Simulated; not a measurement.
# Cl6Np2, PBE: a self-consistent calculation at fixed positions

Program: an electronic-structure code (development build), plane waves with its own PAW datasets. The cell is a known structure type with other elements put in, at an estimated volume. It was generated, and needn't be a real material.

## Input

Lengths are in Å, energies in eV and positions fractional. Keys for the starting density, mixing and convergence are left out.

```yaml
crystal:
  lattice:
    - [3.43020137, 5.91858486, 0.0]
    - [3.43020137, -5.91858486, 0.0]
    - [2.28801435, 0.0, -5.96048087]
  atoms:
    - { symbol: Cl, position: [0.211, 0.211, 0.753] }
    - { symbol: Cl, position: [0.789, 0.789, 0.247] }
    - { symbol: Np, position: [0.166, 0.834, 0.0] }
    - { symbol: Np, position: [0.834, 0.166, 0.0] }
    - { symbol: Cl, position: [0.408, 0.05, 0.24] }
    - { symbol: Cl, position: [0.95, 0.592, 0.76] }
    - { symbol: Cl, position: [0.592, 0.95, 0.76] }
    - { symbol: Cl, position: [0.05, 0.408, 0.24] }
kpoints:
  mp_grid: { grid: [3, 3, 3], shift: [0.0, 0.0, 0.5] }
magnetization:
  spin_polarized: true
scf:
  occupations: { method: fermi_dirac }
hamiltonian:
  pseudopotentials: { kind: paw }
  xc: pbe
basis:
  ecutwfc: 420
```

## Result

- Free energy: -35619.9639 eV per cell, -4452.4955 eV per atom (its zero depends on the PAW datasets)
- Energy extrapolated to zero smearing: -35619.7643 eV per cell
- Valence electrons: 72
- k-points at the start of the run: 10
- Spin: collinear
- Total spin moment of the cell: about 8.0 μB

Electrons near each atom are the smooth valence density's integral over a sphere (radii in Å: Cl 1.28, Np 1.40). The spheres may overlap, only waves up to 11 Å⁻¹ are summed, and the values aren't ionic charges. The spin moments are the program's own, from other spheres that don't overlap.

| Atom | Electrons | Spin moment, μB |
|---|---|---|
| Cl 1 | 6.31 | -0.02 |
| Cl 2 | 6.31 | -0.02 |
| Np 3 | 12.25 | 3.47 |
| Np 4 | 12.25 | 3.47 |
| Cl 5 | 6.31 | -0.02 |
| Cl 6 | 6.31 | -0.02 |
| Cl 7 | 6.31 | -0.02 |
| Cl 8 | 6.31 | -0.02 |

Long-wave Fourier components of the smooth valence density, as the integral over the cell of the density times exp(-iG·r), in electrons:

| h k l | d, Å | Re | Im |
|---|---|---|---|
| 0 0 1 | 5.960 | 25.1 | 0.00 |
| 1 -1 0 | 5.919 | -14.4 | 0.00 |
| 0 1 0 | 5.633 | 15.6 | 0.00 |
| 1 0 0 | 5.633 | 15.6 | 0.00 |
| 0 1 1 | 4.946 | 12.1 | 0.00 |
| 1 0 1 | 4.946 | 12.1 | 0.00 |
| 1 -1 1 | 4.200 | -9.92 | 0.00 |
| 1 -1 -1 | 4.200 | -9.92 | 0.00 |
| 0 1 -1 | 3.571 | 7.38 | 0.00 |
| 1 0 -1 | 3.571 | 7.38 | 0.00 |
| 1 1 1 | 3.369 | 13.7 | 0.00 |
| 1 -2 0 | 3.359 | -15.3 | 0.00 |
| 2 -1 0 | 3.359 | -15.3 | 0.00 |
| 1 1 0 | 3.202 | -7.06 | 0.00 |

This state isn't known to be the ground state. An open f shell has many self-consistent states, and a run often ends in a higher one.
